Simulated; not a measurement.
# Co4Rh4As4, a composed functional: a self-consistent calculation at fixed positions

Program: an electronic-structure code (development build), plane waves with its own PAW datasets. The cell matches entry 1008977 of the Crystallography Open Database, at 0.976 times its volume per atom.

## Input

Lengths are in Å, energies in eV and positions fractional. Keys for the starting density, mixing and convergence are left out.

```yaml
crystal:
  lattice:
    - [5.869735, 0.0, 0.0]
    - [0.0, 3.715449, 0.0]
    - [0.0, 0.0, 6.971674]
  atoms:
    - { symbol: Co, position: [0.86, 0.25, 0.06] }
    - { symbol: Co, position: [0.64, 0.75, 0.56] }
    - { symbol: Co, position: [0.36, 0.25, 0.44] }
    - { symbol: Co, position: [0.14, 0.75, 0.94] }
    - { symbol: Rh, position: [0.97, 0.25, 0.677] }
    - { symbol: Rh, position: [0.53, 0.75, 0.177] }
    - { symbol: Rh, position: [0.47, 0.25, 0.823] }
    - { symbol: Rh, position: [0.03, 0.75, 0.323] }
    - { symbol: As, position: [0.247, 0.25, 0.121] }
    - { symbol: As, position: [0.253, 0.75, 0.621] }
    - { symbol: As, position: [0.747, 0.25, 0.379] }
    - { symbol: As, position: [0.753, 0.75, 0.879] }
kpoints:
  mp_grid: { grid: [3, 5, 3], shift: [0.5, 0.0, 0.5] }
magnetization:
  spin_polarized: false
scf:
  occupations: { method: fermi_dirac }
  lower_state_search: "off"
hamiltonian:
  pseudopotentials: { kind: paw }
  xc: { exchange: r2scan, correlation: pbe }
basis:
  ecutwfc: 500
```

## Result

- Free energy: -65642.0020 eV per cell, -5470.1668 eV per atom (its zero depends on the PAW datasets)
- Energy extrapolated to zero smearing: -65641.8287 eV per cell
- Valence electrons: 196
- k-points at the start of the run: 12
- Spin: not polarised

Electrons near each atom are the smooth valence density's integral over a sphere (radii in Å: Co 1.39, Rh 1.40, As 1.40). The spheres may overlap, only waves up to 11 Å⁻¹ are summed, and the values aren't ionic charges.

| Atom | Electrons |
|---|---|
| Co 1 | 17.26 |
| Co 2 | 17.26 |
| Co 3 | 17.26 |
| Co 4 | 17.26 |
| Rh 5 | 16.42 |
| Rh 6 | 16.42 |
| Rh 7 | 16.42 |
| Rh 8 | 16.42 |
| As 9 | 14.77 |
| As 10 | 14.77 |
| As 11 | 14.77 |
| As 12 | 14.77 |

Long-wave Fourier components of the smooth valence density, as its integral over the cell times exp(-iG·r), in electrons:

| h k l | d, Å | Re | Im |
|---|---|---|---|
| 1 0 1 | 4.490 | 11.8 | 0.00 |
| 1 0 -1 | 4.490 | 11.8 | 0.00 |
| 0 0 2 | 3.486 | 12.6 | 0.00 |
| 0 1 1 | 3.279 | -7.39 | 0.00 |
| 0 1 -1 | 3.279 | 7.39 | 0.00 |
| 1 0 2 | 2.997 | -6.93 | 0.00 |
| 1 0 -2 | 2.997 | 6.93 | 0.00 |
| 2 0 0 | 2.935 | -9.54 | 0.00 |
| 1 1 1 | 2.862 | 3.77 | 0.00 |
| 1 1 -1 | 2.862 | 3.77 | 0.00 |
| 1 -1 1 | 2.862 | -3.77 | 0.00 |
| 1 -1 -1 | 2.862 | -3.77 | 0.00 |
| 2 0 1 | 2.705 | 3.42 | 0.00 |
| 2 0 -1 | 2.705 | -3.42 | 0.00 |

This state isn't known to be the ground state.
